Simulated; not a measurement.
# SbNi2Li3O6, PBE: a self-consistent calculation at fixed positions

Program: an electronic-structure code (development build), plane waves with its own PAW datasets. The cell matches entry 7017668 of the Crystallography Open Database, at 1.036 times its volume per atom.

## Input

Lengths are in Å, energies in eV and positions fractional. Keys for the starting density, mixing and convergence are left out.

```yaml
crystal:
  lattice:
    - [2.621717, 4.536357, 0.0]
    - [2.621717, -4.536357, 0.0]
    - [1.758586, 0.0, -4.912881]
  atoms:
    - { symbol: Sb, position: [0.0, 0.0, 0.0] }
    - { symbol: Ni, position: [0.3337, 0.6663, 0.0] }
    - { symbol: Ni, position: [0.6663, 0.3337, 0.0] }
    - { symbol: Li, position: [0.164, 0.836, 0.5] }
    - { symbol: Li, position: [0.836, 0.164, 0.5] }
    - { symbol: Li, position: [0.5, 0.5, 0.5] }
    - { symbol: O, position: [0.7632, 0.7632, 0.771] }
    - { symbol: O, position: [0.2368, 0.2368, 0.229] }
    - { symbol: O, position: [0.4083, 0.0873, 0.7717] }
    - { symbol: O, position: [0.9127, 0.5917, 0.2283] }
    - { symbol: O, position: [0.5917, 0.9127, 0.2283] }
    - { symbol: O, position: [0.0873, 0.4083, 0.7717] }
kpoints:
  mp_grid: { grid: [4, 4, 4], shift: [0.0, 0.0, 0.0] }
magnetization:
  spin_polarized: false
scf:
  occupations: { method: fermi_dirac }
  lower_state_search: "off"
hamiltonian:
  pseudopotentials: { kind: paw }
  xc: pbe
basis:
  ecutwfc: 420
```

## Result

- Free energy: -22183.6032 eV per cell, -1848.6336 eV per atom (its zero depends on the PAW datasets)
- Energy extrapolated to zero smearing: -22183.4023 eV per cell
- Valence electrons: 96
- k-points at the start of the run: 24
- Spin: not polarised

Electrons near each atom are the smooth valence density's integral over a sphere (radii in Å: Sb 1.40, Ni 1.38, Li 1.40, O 0.95). The spheres may overlap, only waves up to 11 Å⁻¹ are summed, and the values aren't ionic charges.

| Atom | Electrons |
|---|---|
| Sb 1 | 13.81 |
| Ni 2 | 17.71 |
| Ni 3 | 17.71 |
| Li 4 | 3.03 |
| Li 5 | 3.03 |
| Li 6 | 3.05 |
| O 7 | 5.70 |
| O 8 | 5.70 |
| O 9 | 5.68 |
| O 10 | 5.68 |
| O 11 | 5.68 |
| O 12 | 5.68 |

Long-wave Fourier components of the smooth valence density, as the integral over the cell of the density times exp(-iG·r), in electrons:

| h k l | d, Å | Re | Im |
|---|---|---|---|
| 0 0 1 | 4.913 | 40.8 | 0.00 |
| 1 -1 0 | 4.536 | -2.60 | 0.00 |
| 0 1 0 | 4.336 | -3.38 | 0.00 |
| 1 0 0 | 4.336 | -3.38 | 0.00 |
| 0 1 1 | 3.869 | -3.86 | 0.00 |
| 1 0 1 | 3.869 | -3.86 | 0.00 |
| 1 -1 1 | 3.333 | -4.62 | 0.00 |
| 1 -1 -1 | 3.333 | -4.62 | 0.00 |
| 0 1 -1 | 2.858 | -5.42 | 0.00 |
| 1 0 -1 | 2.858 | -5.42 | 0.00 |
| 1 1 1 | 2.582 | 23.6 | 0.00 |
| 1 -2 0 | 2.579 | 28.1 | 0.00 |
| 2 -1 0 | 2.579 | 28.1 | 0.00 |
| 0 1 2 | 2.474 | -5.35 | 0.00 |

This state isn't known to be the ground state. Spin polarisation was switched off, and a magnetic state may lie much lower.
